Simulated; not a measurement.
# Rh6CaAs4, PBE: a self-consistent calculation at fixed positions

Program: an electronic-structure code (development build), plane waves with its own PAW datasets. The cell is strained, with displaced atoms. It was generated, and needn't be a real material.

## Input

Lengths are in Å, energies in eV and positions fractional. Keys for the starting density, mixing and convergence are left out.

```yaml
crystal:
  lattice:
    - [7.258577, -0.014353, 0.049075]
    - [-3.641718, 6.389729, 0.002752]
    - [0.025591, 0.016432, 3.752576]
  atoms:
    - { symbol: Rh, position: [0.510583, 0.446328, 0.031502] }
    - { symbol: Rh, position: [0.914357, 0.458317, 0.967155] }
    - { symbol: Rh, position: [0.549432, 0.123055, 0.960655] }
    - { symbol: Ca, position: [0.983016, 0.99562, 0.024912] }
    - { symbol: As, position: [0.839687, 0.213476, 0.441789] }
    - { symbol: As, position: [0.347953, 0.162783, 0.577905] }
    - { symbol: As, position: [0.810738, 0.641604, 0.500399] }
    - { symbol: As, position: [0.328235, 0.685249, 0.976894] }
    - { symbol: Rh, position: [0.222578, 0.797888, 0.506351] }
    - { symbol: Rh, position: [0.560499, 0.802607, 0.447312] }
    - { symbol: Rh, position: [0.186897, 0.42402, 0.509645] }
kpoints:
  mp_grid: { grid: [3, 3, 5], shift: [0.0, 0.0, 0.5] }
magnetization:
  spin_polarized: false
scf:
  occupations: { method: fermi_dirac }
  lower_state_search: "off"
hamiltonian:
  pseudopotentials: { kind: paw }
  xc: pbe
basis:
  ecutwfc: 420
```

## Result

- Free energy: -59662.2862 eV per cell, -5423.8442 eV per atom (its zero depends on the PAW datasets)
- Energy extrapolated to zero smearing: -59662.1773 eV per cell
- Valence electrons: 172
- k-points at the start of the run: 23
- Spin: not polarised

Electrons near each atom are the smooth valence density's integral over a sphere (radii in Å: Rh 1.40, Ca 1.40, As 1.40). The spheres may overlap, only waves up to 11 Å⁻¹ are summed, and the values aren't ionic charges.

| Atom | Electrons |
|---|---|
| Rh 1 | 16.31 |
| Rh 2 | 16.50 |
| Rh 3 | 16.58 |
| Ca 4 | 8.57 |
| As 5 | 14.60 |
| As 6 | 14.60 |
| As 7 | 14.19 |
| As 8 | 14.95 |
| Rh 9 | 16.78 |
| Rh 10 | 16.57 |
| Rh 11 | 16.63 |

Long-wave Fourier components of the smooth valence density, as its integral over the cell times exp(-iG·r), in electrons:

| h k l | d, Å | Re | Im |
|---|---|---|---|
| 0 1 0 | 6.382 | -17.5 | 0.74 |
| 1 -1 0 | 6.320 | -23.3 | 3.14 |
| 1 0 0 | 6.298 | -15.7 | -7.94 |
| 0 0 1 | 3.752 | -14.5 | 2.28 |
| 1 -2 0 | 3.677 | 3.68 | -3.61 |
| 1 1 0 | 3.664 | -1.50 | -4.00 |
| 2 -1 0 | 3.629 | -1.46 | 5.56 |
| 0 1 1 | 3.247 | -4.49 | -10.8 |
| 1 0 1 | 3.247 | -2.08 | 7.39 |
| 1 -1 1 | 3.237 | 6.23 | -14.6 |
| 0 1 -1 | 3.222 | -13.2 | -11.4 |
| 1 -1 -1 | 3.216 | -14.5 | -5.27 |
| 1 0 -1 | 3.201 | -20.4 | 9.53 |
| 0 2 0 | 3.191 | -10.5 | -7.31 |

This state isn't known to be the ground state.
